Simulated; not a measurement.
# Hf3La, PBE: a self-consistent calculation at fixed positions

Program: an electronic-structure code (development build), plane waves with its own PAW datasets. The cell is a known structure type with other elements put in, then strained and with its atoms displaced. It was generated, and needn't be a real material.

## Input

Lengths are in Å, energies in eV and positions fractional. Keys for the starting density, mixing and convergence are left out.

```yaml
crystal:
  lattice:
    - [4.458323, -0.038816, -0.038663]
    - [-0.038816, 4.421363, 0.012119]
    - [-0.038663, 0.012119, 4.403843]
  atoms:
    - { symbol: Hf, position: [0.006023, 0.466753, 0.489155] }
    - { symbol: Hf, position: [0.496371, 0.018202, 0.497079] }
    - { symbol: Hf, position: [0.498912, 0.484627, 0.981032] }
    - { symbol: La, position: [0.004315, 0.011459, 0.988466] }
kpoints:
  mp_grid: { grid: [4, 4, 4], shift: [0.5, 0.5, 0.0] }
magnetization:
  spin_polarized: false
scf:
  occupations: { method: fermi_dirac }
  lower_state_search: "off"
hamiltonian:
  pseudopotentials: { kind: paw }
  xc: pbe
basis:
  ecutwfc: 420
```

## Result

- Free energy: -53412.4428 eV per cell, -13353.1107 eV per atom (its zero depends on the PAW datasets)
- Energy extrapolated to zero smearing: -53412.3713 eV per cell
- Valence electrons: 89
- k-points at the start of the run: 32
- Spin: not polarised

Electrons near each atom are the smooth valence density's integral over a sphere (radii in Å: Hf 1.40, La 1.40). The spheres may overlap, only waves up to 11 Å⁻¹ are summed, and the values aren't ionic charges.

| Atom | Electrons |
|---|---|
| Hf 1 | 24.17 |
| Hf 2 | 24.17 |
| Hf 3 | 24.16 |
| La 4 | 8.69 |

Long-wave Fourier components of the smooth valence density, as its integral over the cell times exp(-iG·r), in electrons:

| h k l | d, Å | Re | Im |
|---|---|---|---|
| 1 0 0 | 4.457 | -14.5 | -1.63 |
| 0 1 0 | 4.421 | -14.1 | -9.42 |
| 0 0 1 | 4.403 | -14.6 | 1.20 |
| 1 -1 0 | 3.167 | -12.9 | 0.51 |
| 1 0 -1 | 3.160 | -13.4 | 3.56 |
| 0 1 1 | 3.128 | -13.7 | 2.79 |
| 1 1 0 | 3.112 | -13.3 | 0.03 |
| 0 1 -1 | 3.112 | -13.5 | 4.65 |
| 1 0 1 | 3.106 | -13.4 | -1.85 |
| 1 -1 -1 | 2.591 | 48.5 | -6.30 |
| 1 1 -1 | 2.551 | 48.8 | -0.81 |
| 1 -1 1 | 2.551 | 48.6 | 0.42 |
| 1 1 1 | 2.531 | 47.8 | 5.82 |
| 2 0 0 | 2.229 | 42.9 | -0.33 |

This state isn't known to be the ground state.
